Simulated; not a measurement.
# Ni6Nb2, a composed functional: a self-consistent calculation at fixed positions

Program: an electronic-structure code (development build), plane waves with its own PAW datasets. The cell is strained, with displaced atoms. It was generated, and needn't be a real material.

## Input

Lengths are in Å, energies in eV and positions fractional. Keys for the starting density, mixing and convergence are left out.

```yaml
crystal:
  lattice:
    - [5.025999, -0.006683, -0.008691]
    - [-0.005565, 4.193293, -0.006098]
    - [-0.007755, -0.006534, 4.526641]
  atoms:
    - { symbol: Ni, position: [0.207381, 0.975876, 0.851067] }
    - { symbol: Ni, position: [0.724475, 0.033444, 0.822364] }
    - { symbol: Ni, position: [0.776064, 0.481874, 0.17388] }
    - { symbol: Ni, position: [0.236085, 0.457923, 0.17219] }
    - { symbol: Nb, position: [0.960932, 0.965378, 0.366943] }
    - { symbol: Nb, position: [0.513524, 0.486681, 0.698161] }
    - { symbol: Ni, position: [0.048112, 0.483858, 0.676099] }
    - { symbol: Ni, position: [0.477858, 0.021482, 0.348667] }
kpoints:
  mp_grid: { grid: [4, 4, 4], shift: [0.5, 0.5, 0.0] }
magnetization:
  spin_polarized: false
scf:
  occupations: { method: fermi_dirac }
  lower_state_search: "off"
hamiltonian:
  pseudopotentials: { kind: paw }
  xc: { exchange: slater, correlation: pbe }
basis:
  ecutwfc: 420
```

## Result

- Free energy: -43254.7401 eV per cell, -5406.8425 eV per atom (its zero depends on the PAW datasets)
- Energy extrapolated to zero smearing: -43254.6505 eV per cell
- Valence electrons: 134
- k-points at the start of the run: 32
- Spin: not polarised

Electrons near each atom are the smooth valence density's integral over a sphere (radii in Å: Ni 1.38, Nb 1.40). The spheres may overlap, only waves up to 11 Å⁻¹ are summed, and the values aren't ionic charges.

| Atom | Electrons |
|---|---|
| Ni 1 | 18.11 |
| Ni 2 | 18.30 |
| Ni 3 | 18.15 |
| Ni 4 | 18.10 |
| Nb 5 | 11.76 |
| Nb 6 | 11.74 |
| Ni 7 | 18.29 |
| Ni 8 | 18.06 |

Long-wave Fourier components of the smooth valence density, as the integral over the cell of the density times exp(-iG·r), in electrons:

| h k l | d, Å | Re | Im |
|---|---|---|---|
| 1 0 0 | 5.026 | 4.89 | -3.54 |
| 0 0 1 | 4.527 | 5.25 | 2.16 |
| 0 1 0 | 4.193 | -0.12 | -9.13 |
| 1 0 -1 | 3.369 | 1.15 | -9.50 |
| 1 0 1 | 3.358 | 3.84 | 8.34 |
| 1 -1 0 | 3.224 | -16.8 | 0.17 |
| 1 1 0 | 3.216 | -13.1 | 6.39 |
| 0 1 -1 | 3.081 | -0.45 | -13.6 |
| 0 1 1 | 3.072 | -4.94 | 10.5 |
| 1 1 -1 | 2.627 | 11.9 | -14.4 |
| 1 -1 1 | 2.626 | -1.49 | -3.31 |
| 1 -1 -1 | 2.626 | 11.4 | -0.85 |
| 1 1 1 | 2.616 | 5.42 | 5.57 |
| 2 0 0 | 2.513 | -14.0 | -10.4 |

This state isn't known to be the ground state. Spin polarisation was switched off, and a magnetic state may lie much lower.
